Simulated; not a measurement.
# CsHgCl3, PBE: a self-consistent calculation at fixed positions

Program: an electronic-structure code (development build), plane waves with its own PAW datasets. The cell is a known structure type with other elements put in, then strained and with its atoms displaced. It was generated, and needn't be a real material.

## Input

Lengths are in Å, energies in eV and positions fractional. Keys for the starting density, mixing and convergence are left out.

```yaml
crystal:
  lattice:
    - [5.535937, -0.009946, -0.066319]
    - [-0.009946, 5.420483, -0.016904]
    - [-0.066319, -0.016904, 5.612727]
  atoms:
    - { symbol: Cs, position: [0.9961, 0.016859, 0.013642] }
    - { symbol: Hg, position: [0.481287, 0.491457, 0.526041] }
    - { symbol: Cl, position: [0.478177, 0.510067, 0.013265] }
    - { symbol: Cl, position: [0.006573, 0.490106, 0.511919] }
    - { symbol: Cl, position: [0.498063, 0.977608, 0.478286] }
kpoints:
  mp_grid: { grid: [3, 4, 3], shift: [0.0, 0.5, 0.5] }
magnetization:
  spin_polarized: false
scf:
  occupations: { method: fermi_dirac }
  lower_state_search: "off"
hamiltonian:
  pseudopotentials: { kind: paw }
  xc: pbe
basis:
  ecutwfc: 420
```

## Result

- Free energy: -22728.4881 eV per cell, -4545.6976 eV per atom (its zero depends on the PAW datasets)
- Energy extrapolated to zero smearing: -22728.4848 eV per cell
- Valence electrons: 50
- k-points at the start of the run: 18
- Spin: not polarised

Electrons near each atom are the smooth valence density's integral over a sphere (radii in Å: Cs 1.40, Hg 1.40, Cl 1.28). The spheres may overlap, only waves up to 11 Å⁻¹ are summed, and the values aren't ionic charges.

| Atom | Electrons |
|---|---|
| Cs 1 | 6.67 |
| Hg 2 | 18.33 |
| Cl 3 | 6.14 |
| Cl 4 | 6.15 |
| Cl 5 | 6.15 |

Long-wave Fourier components of the smooth valence density, as its integral over the cell times exp(-iG·r), in electrons:

| h k l | d, Å | Re | Im |
|---|---|---|---|
| 0 0 1 | 5.611 | -16.4 | 1.40 |
| 1 0 0 | 5.535 | -16.4 | -2.96 |
| 0 1 0 | 5.420 | -16.6 | -0.74 |
| 1 0 -1 | 3.988 | 14.2 | 2.86 |
| 0 1 -1 | 3.911 | 14.2 | 3.64 |
| 1 0 1 | 3.894 | 14.5 | 0.03 |
| 0 1 1 | 3.887 | 14.6 | -3.15 |
| 1 -1 0 | 3.880 | 14.4 | 3.56 |
| 1 1 0 | 3.865 | 14.3 | 1.68 |
| 1 1 -1 | 3.215 | 2.52 | -3.28 |
| 1 -1 -1 | 3.210 | 1.81 | -2.29 |
| 1 -1 1 | 3.173 | 1.67 | 1.24 |
| 1 1 1 | 3.152 | 1.41 | 0.19 |
| 0 0 2 | 2.806 | 23.0 | -4.39 |

This state isn't known to be the ground state.
